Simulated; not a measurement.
# ZrRb2Cl6, a composed functional: a self-consistent calculation at fixed positions

Program: an electronic-structure code (development build), plane waves with its own PAW datasets. The cell is disordered. It was generated, and needn't be a real material.

## Input

Lengths are in Å, energies in eV and positions fractional. Keys for the starting density, mixing and convergence are left out.

```yaml
crystal:
  lattice:
    - [6.831779, 1.344427, 0.655183]
    - [-0.257746, 7.820995, 0.600726]
    - [-0.57315, 1.178017, 5.264073]
  atoms:
    - { symbol: Zr, position: [0.501412, 0.303181, 0.181414] }
    - { symbol: Rb, position: [0.398701, 0.795665, 0.181749] }
    - { symbol: Rb, position: [0.008949, 0.276639, 0.913014] }
    - { symbol: Cl, position: [0.934713, 0.936641, 0.687617] }
    - { symbol: Cl, position: [0.193985, 0.654225, 0.749581] }
    - { symbol: Cl, position: [0.826003, 0.912515, 0.251935] }
    - { symbol: Cl, position: [0.290717, 0.046297, 0.577729] }
    - { symbol: Cl, position: [0.842053, 0.542534, 0.324636] }
    - { symbol: Cl, position: [0.605864, 0.117421, 0.759161] }
kpoints:
  mp_grid: { grid: [3, 3, 4], shift: [0.5, 0.5, 0.0] }
magnetization:
  spin_polarized: false
scf:
  occupations: { method: cold, width: 0.0581 }
  lower_state_search: "off"
hamiltonian:
  pseudopotentials: { kind: paw }
  xc: { exchange: { slater: 0.5, rpbe: 0.5 }, correlation: lda }
basis:
  ecutwfc: 420
```

## Result

- Free energy: -17084.2249 eV per cell, -1898.2472 eV per atom (its zero depends on the PAW datasets)
- Energy extrapolated to zero smearing: -17084.2219 eV per cell
- Valence electrons: 72
- k-points at the start of the run: 19
- Spin: not polarised

Electrons near each atom are the smooth valence density's integral over a sphere (radii in Å: Zr 1.40, Rb 1.40, Cl 1.28). The spheres may overlap, only waves up to 11 Å⁻¹ are summed, and the values aren't ionic charges.

| Atom | Electrons |
|---|---|
| Zr 1 | 9.60 |
| Rb 2 | 7.46 |
| Rb 3 | 7.46 |
| Cl 4 | 6.11 |
| Cl 5 | 6.13 |
| Cl 6 | 6.10 |
| Cl 7 | 6.17 |
| Cl 8 | 6.12 |
| Cl 9 | 6.13 |

Long-wave Fourier components of the smooth valence density, as the integral over the cell of the density times exp(-iG·r), in electrons:

| h k l | d, Å | Re | Im |
|---|---|---|---|
| 0 1 0 | 7.398 | 9.75 | -3.16 |
| 1 0 0 | 6.894 | -0.73 | 0.51 |
| 1 1 0 | 5.519 | 2.38 | 7.02 |
| 0 0 1 | 5.184 | 2.58 | -2.19 |
| 0 1 1 | 4.989 | -1.72 | 1.87 |
| 1 -1 0 | 4.673 | -5.18 | -4.59 |
| 1 1 1 | 4.229 | -0.24 | 3.20 |
| 1 0 -1 | 4.185 | -9.75 | -10.9 |
| 1 0 1 | 4.102 | 5.10 | 10.9 |
| 1 -1 -1 | 3.877 | 3.60 | 15.1 |
| 0 1 -1 | 3.758 | -7.28 | -12.2 |
| 0 2 0 | 3.699 | -3.38 | 2.53 |
| 0 2 1 | 3.542 | -0.12 | 10.2 |
| 1 2 0 | 3.510 | 3.51 | 7.99 |

This state isn't known to be the ground state.
